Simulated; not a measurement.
# O8Na20S3Ni4, a composed functional: a self-consistent calculation at fixed positions

Program: an electronic-structure code (development build), plane waves with its own PAW datasets. The cell is a crystal's, with a point defect. It was generated, and needn't be a real material.

## Input

Lengths are in Å, energies in eV and positions fractional. Keys for the starting density, mixing and convergence are left out.

```yaml
crystal:
  lattice:
    - [9.354639, 4.73634, 0.087832]
    - [0.004547, 9.463587, 0.031955]
    - [0.063838, 0.02839, 8.37489]
  atoms:
    - { symbol: O, position: [0.000885, 0.019533, 0.217752] }
    - { symbol: O, position: [0.993384, 0.494221, 0.242645] }
    - { symbol: O, position: [0.487299, 0.25222, 0.234168] }
    - { symbol: O, position: [0.509679, 0.743676, 0.207612] }
    - { symbol: O, position: [0.983679, 0.99923, 0.77714] }
    - { symbol: O, position: [0.00324, 0.509065, 0.796477] }
    - { symbol: O, position: [0.488414, 0.257815, 0.770675] }
    - { symbol: O, position: [0.49048, 0.757373, 0.762105] }
    - { symbol: Na, position: [0.014989, 0.246237, 0.25437] }
    - { symbol: Na, position: [0.006326, 0.758946, 0.235029] }
    - { symbol: Na, position: [0.502789, 0.991, 0.237938] }
    - { symbol: Na, position: [0.510113, 0.505031, 0.252969] }
    - { symbol: Na, position: [0.246496, 0.389214, 0.263572] }
    - { symbol: Na, position: [0.25871, 0.868215, 0.255525] }
    - { symbol: Na, position: [0.748562, 0.127508, 0.264282] }
    - { symbol: Na, position: [0.744048, 0.639004, 0.254148] }
    - { symbol: Na, position: [0.983164, 0.263944, 0.728708] }
    - { symbol: Na, position: [0.007596, 0.739226, 0.756872] }
    - { symbol: Na, position: [0.522208, 0.997598, 0.730277] }
    - { symbol: Na, position: [0.496492, 0.503572, 0.740703] }
    - { symbol: Na, position: [0.261522, 0.362539, 0.738362] }
    - { symbol: Na, position: [0.253678, 0.875502, 0.742561] }
    - { symbol: Na, position: [0.760367, 0.135986, 0.753613] }
    - { symbol: Na, position: [0.746373, 0.634267, 0.750293] }
    - { symbol: S, position: [0.247513, 0.629044, 0.501406] }
    - { symbol: S, position: [0.729823, 0.380722, 0.499655] }
    - { symbol: S, position: [0.768426, 0.861062, 0.509711] }
    - { symbol: Na, position: [0.984304, 0.02582, 0.50754] }
    - { symbol: Na, position: [0.013111, 0.492297, 0.475791] }
    - { symbol: Na, position: [0.512412, 0.240415, 0.503984] }
    - { symbol: Na, position: [0.485183, 0.75185, 0.520525] }
    - { symbol: Ni, position: [0.005898, 0.996327, 0.018712] }
    - { symbol: Ni, position: [0.99247, 0.501233, 0.01148] }
    - { symbol: Ni, position: [0.505091, 0.24247, 0.003971] }
    - { symbol: Ni, position: [0.497003, 0.748189, 0.9791] }
kpoints:
  mp_grid: { grid: [2, 2, 2], shift: [0.0, 0.0, 0.0] }
magnetization:
  spin_polarized: false
scf:
  occupations: { method: fermi_dirac }
  lower_state_search: "off"
hamiltonian:
  pseudopotentials: { kind: paw }
  xc: { exchange: { b88: 0.8, slater: 0.2 }, correlation: pbe }
total_charge: -1
basis:
  ecutwfc: 420
```

## Result

- Free energy: -60149.4732 eV per cell, -1718.5564 eV per atom (its zero depends on the PAW datasets)
- Energy extrapolated to zero smearing: -60149.1078 eV per cell
- Valence electrons: 319
- k-points at the start of the run: 8
- Spin: not polarised

Electrons near each atom are the smooth valence density's integral over a sphere (radii in Å: O 0.95, Na 1.40, S 1.32, Ni 1.38). The spheres may overlap, only waves up to 11 Å⁻¹ are summed, and the values aren't ionic charges.

| Atom | Electrons |
|---|---|
| O 1 | 5.70 |
| O 2 | 5.62 |
| O 3 | 5.57 |
| O 4 | 5.59 |
| O 5 | 5.57 |
| O 6 | 5.60 |
| O 7 | 5.59 |
| O 8 | 5.66 |
| Na 9 | 8.41 |
| Na 10 | 8.27 |
| Na 11 | 8.32 |
| Na 12 | 8.33 |
| Na 13 | 8.36 |
| Na 14 | 8.32 |
| Na 15 | 8.30 |
| Na 16 | 8.37 |
| Na 17 | 8.26 |
| Na 18 | 8.37 |
| Na 19 | 8.33 |
| Na 20 | 8.33 |
| Na 21 | 8.39 |
| Na 22 | 8.35 |
| Na 23 | 8.42 |
| Na 24 | 8.30 |
| S 25 | 5.20 |
| S 26 | 5.22 |
| S 27 | 5.20 |
| Na 28 | 8.34 |
| Na 29 | 8.54 |
| Na 30 | 8.39 |
| Na 31 | 8.47 |
| Ni 32 | 18.12 |
| Ni 33 | 17.86 |
| Ni 34 | 17.58 |
| Ni 35 | 17.86 |

Long-wave Fourier components of the smooth valence density, as its integral over the cell times exp(-iG·r), in electrons:

| h k l | d, Å | Re | Im |
|---|---|---|---|
| 1 0 0 | 9.351 | -1.12 | 6.87 |
| 1 1 0 | 8.447 | 5.58 | 2.81 |
| 0 1 0 | 8.441 | -4.11 | 4.49 |
| 0 0 1 | 8.374 | 21.9 | -0.70 |
| 1 0 1 | 6.286 | -0.08 | -10.8 |
| 1 0 -1 | 6.191 | 3.41 | 3.33 |
| 1 1 1 | 5.986 | -4.43 | -1.86 |
| 0 1 -1 | 5.947 | 7.75 | 1.08 |
| 0 1 1 | 5.942 | 1.46 | 2.19 |
| 1 1 -1 | 5.909 | -4.80 | -5.46 |
| 2 1 0 | 5.208 | 2.07 | -2.86 |
| 1 -1 0 | 5.204 | -5.48 | 7.26 |
| 1 2 0 | 4.732 | 125 | -0.97 |
| 2 0 0 | 4.676 | 124 | 0.80 |

This state isn't known to be the ground state.
